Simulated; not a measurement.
# Ba2Pt4O8, a composed functional: a self-consistent calculation at fixed positions

Program: an electronic-structure code (development build), plane waves with its own PAW datasets. The cell is a known structure type with other elements put in, at an estimated volume. It was generated, and needn't be a real material.

## Input

Lengths are in Å, energies in eV and positions fractional. Keys for the starting density, mixing and convergence are left out.

```yaml
crystal:
  lattice:
    - [0.0, 6.294905, 0.0]
    - [6.294905, 0.0, 0.0]
    - [3.147453, 3.147453, -5.018047]
  atoms:
    - { symbol: Ba, position: [0.375, 0.125, 0.75] }
    - { symbol: Ba, position: [0.625, 0.875, 0.25] }
    - { symbol: Pt, position: [0.5, 0.5, 0.0] }
    - { symbol: Pt, position: [0.0, 0.5, 0.5] }
    - { symbol: Pt, position: [0.0, 0.5, 0.0] }
    - { symbol: Pt, position: [0.0, 0.0, 0.5] }
    - { symbol: O, position: [0.3447, 0.4758, 0.3436] }
    - { symbol: O, position: [0.9758, 0.3117, 0.8436] }
    - { symbol: O, position: [0.8117, 0.1806, 0.3436] }
    - { symbol: O, position: [0.6806, 0.8447, 0.8436] }
    - { symbol: O, position: [0.6553, 0.5242, 0.6564] }
    - { symbol: O, position: [0.0242, 0.6883, 0.1564] }
    - { symbol: O, position: [0.1883, 0.8194, 0.6564] }
    - { symbol: O, position: [0.3194, 0.1553, 0.1564] }
kpoints:
  mp_grid: { grid: [4, 4, 4], shift: [0.0, 0.0, 0.5] }
magnetization:
  spin_polarized: false
scf:
  occupations: { method: fermi_dirac }
  lower_state_search: "off"
hamiltonian:
  pseudopotentials: { kind: paw }
  xc:
    exchange: { pbe: { weight: 1.0, kappa: 1.176, mu: 0.2633 } }
    correlation: { pbe: { weight: 1.0, beta: 0.0753 } }
basis:
  ecutwfc: 420
```

## Result

- Free energy: -66953.2963 eV per cell, -4782.3783 eV per atom (its zero depends on the PAW datasets)
- Energy extrapolated to zero smearing: -66953.1660 eV per cell
- Valence electrons: 140
- k-points at the start of the run: 12
- Spin: not polarised

Electrons near each atom are the smooth valence density's integral over a sphere (radii in Å: Ba 1.40, Pt 1.40, O 0.95). The spheres may overlap, only waves up to 11 Å⁻¹ are summed, and the values aren't ionic charges.

| Atom | Electrons |
|---|---|
| Ba 1 | 7.45 |
| Ba 2 | 7.45 |
| Pt 3 | 17.44 |
| Pt 4 | 17.44 |
| Pt 5 | 17.44 |
| Pt 6 | 17.44 |
| O 7 | 5.74 |
| O 8 | 5.74 |
| O 9 | 5.74 |
| O 10 | 5.74 |
| O 11 | 5.74 |
| O 12 | 5.74 |
| O 13 | 5.74 |
| O 14 | 5.74 |

Long-wave Fourier components of the smooth valence density, as its integral over the cell times exp(-iG·r), in electrons:

| h k l | d, Å | Re | Im |
|---|---|---|---|
| 0 1 1 | 5.333 | -24.6 | 0.00 |
| 1 0 1 | 5.333 | -24.6 | 0.00 |
| 0 1 0 | 5.333 | -24.6 | 0.00 |
| 1 0 0 | 5.333 | 24.6 | 0.00 |
| 1 1 2 | 3.330 | 6.26 | 0.00 |
| 1 -1 1 | 3.330 | 6.26 | 0.00 |
| 1 -1 -1 | 3.330 | -6.26 | 0.00 |
| 1 1 0 | 3.330 | -6.26 | 0.00 |
| 0 2 1 | 3.147 | -15.2 | 0.00 |
| 2 0 1 | 3.147 | 15.2 | 0.00 |
| 0 1 2 | 2.954 | -15.4 | 0.00 |
| 1 0 2 | 2.954 | 15.4 | 0.00 |
| 0 1 -1 | 2.954 | -15.4 | 0.00 |
| 1 0 -1 | 2.954 | -15.4 | 0.00 |

This state isn't known to be the ground state.
